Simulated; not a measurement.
# Sc3SnB, a composed functional: a self-consistent calculation at fixed positions

Program: an electronic-structure code (development build), plane waves with its own PAW datasets. The cell matches entry 1511324 of the Crystallography Open Database, at 1.026 times its volume per atom.

## Input

Lengths are in Å, energies in eV and positions fractional. Keys for the starting density, mixing and convergence are left out.

```yaml
crystal:
  lattice:
    - [4.610069, 0.0, 0.0]
    - [0.0, 4.610069, 0.0]
    - [0.0, 0.0, 4.610069]
  atoms:
    - { symbol: Sc, position: [0.0, 0.5, 0.5] }
    - { symbol: Sc, position: [0.5, 0.0, 0.5] }
    - { symbol: Sc, position: [0.5, 0.5, 0.0] }
    - { symbol: Sn, position: [0.0, 0.0, 0.0] }
    - { symbol: B, position: [0.5, 0.5, 0.5] }
kpoints:
  mp_grid: { grid: [2, 2, 2], shift: [0, 0, 0] }
magnetization:
  spin_polarized: false
scf:
  occupations: { method: gaussian, width: 0.0662 }
hamiltonian:
  pseudopotentials: { kind: paw }
  xc: { exchange: pbe, correlation: pbe, exx: { coeff: 0.423 } }
basis:
  ecutwfc: 420
```

## Result

The hybrid ran on the mesh above. Its free energy and density were then corrected to a 4×4×4 mesh, by adding the change that a PBE run showed between the two meshes.

- Free energy: -12599.3906 eV per cell, -2519.8781 eV per atom (its zero depends on the PAW datasets)
- Valence electrons: 50
- k-points at the start of the run: 4
- Spin: not polarised

Electrons near each atom are the smooth valence density's integral over a sphere (radii in Å: Sc 1.40, Sn 1.40, B 1.15). The spheres may overlap, only waves up to 11 Å⁻¹ are summed, and the values aren't ionic charges.

| Atom | Electrons |
|---|---|
| Sc 1 | 9.53 |
| Sc 2 | 9.53 |
| Sc 3 | 9.53 |
| Sn 4 | 12.32 |
| B 5 | 3.06 |

Long-wave Fourier components of the smooth valence density, as its integral over the cell times exp(-iG·r), in electrons:

| h k l | d, Å | Re | Im |
|---|---|---|---|
| 0 0 1 | 4.610 | 0.14 | 0.00 |
| 0 1 0 | 4.610 | 0.14 | 0.00 |
| 1 0 0 | 4.610 | 0.14 | 0.00 |
| 0 1 1 | 3.260 | 3.94 | 0.00 |
| 0 1 -1 | 3.260 | 3.94 | 0.00 |
| 1 0 1 | 3.260 | 3.94 | 0.00 |
| 1 0 -1 | 3.260 | 3.94 | 0.00 |
| 1 1 0 | 3.260 | 3.94 | 0.00 |
| 1 -1 0 | 3.260 | 3.94 | 0.00 |
| 1 1 1 | 2.662 | 22.8 | 0.00 |
| 1 1 -1 | 2.662 | 22.8 | 0.00 |
| 1 -1 1 | 2.662 | 22.8 | 0.00 |
| 1 -1 -1 | 2.662 | 22.8 | 0.00 |
| 0 0 2 | 2.305 | 21.4 | 0.00 |

This state isn't known to be the ground state.
